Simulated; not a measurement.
# GeP, r2SCAN: a self-consistent calculation at fixed positions

Program: an electronic-structure code (development build), plane waves with its own PAW datasets. The cell is a known structure type with other elements put in, at an estimated volume, with no exact symmetry. It was generated, and needn't be a real material.

## Input

Lengths are in Å, energies in eV and positions fractional. Keys for the starting density, mixing and convergence are left out.

```yaml
crystal:
  lattice:
    - [0.0903922, 3.59235438, -0.03420754]
    - [3.52738427, 0.0903922, -0.0164986]
    - [1.82172881, 1.86799571, -2.75893806]
  atoms:
    - { symbol: Ge, position: [0.936488, 0.001547, 0.953601] }
    - { symbol: P, position: [0.399123, 0.393369, 0.161978] }
kpoints:
  mp_grid: { grid: [6, 6, 7], shift: [0.5, 0.5, 0.0] }
magnetization:
  spin_polarized: false
scf:
  occupations: { method: cold, width: 0.1029 }
  lower_state_search: "off"
hamiltonian:
  pseudopotentials: { kind: paw }
  xc: r2scan
basis:
  ecutwfc: 500
```

## Result

- Free energy: -5061.5852 eV per cell, -2530.7926 eV per atom (its zero depends on the PAW datasets)
- Energy extrapolated to zero smearing: -5061.5852 eV per cell
- Valence electrons: 19
- k-points at the start of the run: 126
- Spin: not polarised

Electrons near each atom are the smooth valence density's integral over a sphere (radii in Å: Ge 1.40, P 1.39). The spheres may overlap, only waves up to 11 Å⁻¹ are summed, and the values aren't ionic charges.

| Atom | Electrons |
|---|---|
| Ge 1 | 13.23 |
| P 2 | 4.77 |

Long-wave Fourier components of the smooth valence density, as the integral over the cell of the density times exp(-iG·r), in electrons:

| h k l | d, Å | Re | Im |
|---|---|---|---|
| 1 0 1 | 3.026 | 5.82 | 6.83 |
| 1 0 0 | 2.974 | 7.43 | 2.69 |
| 0 1 1 | 2.974 | 7.58 | 3.27 |
| 0 1 0 | 2.950 | 8.21 | -1.15 |
| 0 0 1 | 2.733 | 9.51 | 1.36 |
| 1 1 1 | 2.580 | 7.99 | 5.88 |
| 1 -1 0 | 2.453 | 8.84 | 3.34 |
| 1 1 2 | 1.895 | 4.01 | 5.66 |
| 1 1 0 | 1.858 | 6.35 | 2.69 |
| 1 -1 1 | 1.832 | 5.16 | 4.31 |
| 1 -1 -1 | 1.819 | 6.66 | 0.81 |
| 2 0 1 | 1.794 | 3.10 | 5.92 |
| 0 2 1 | 1.762 | 6.30 | 1.75 |
| 1 0 2 | 1.637 | 3.41 | 4.96 |

This state isn't known to be the ground state.
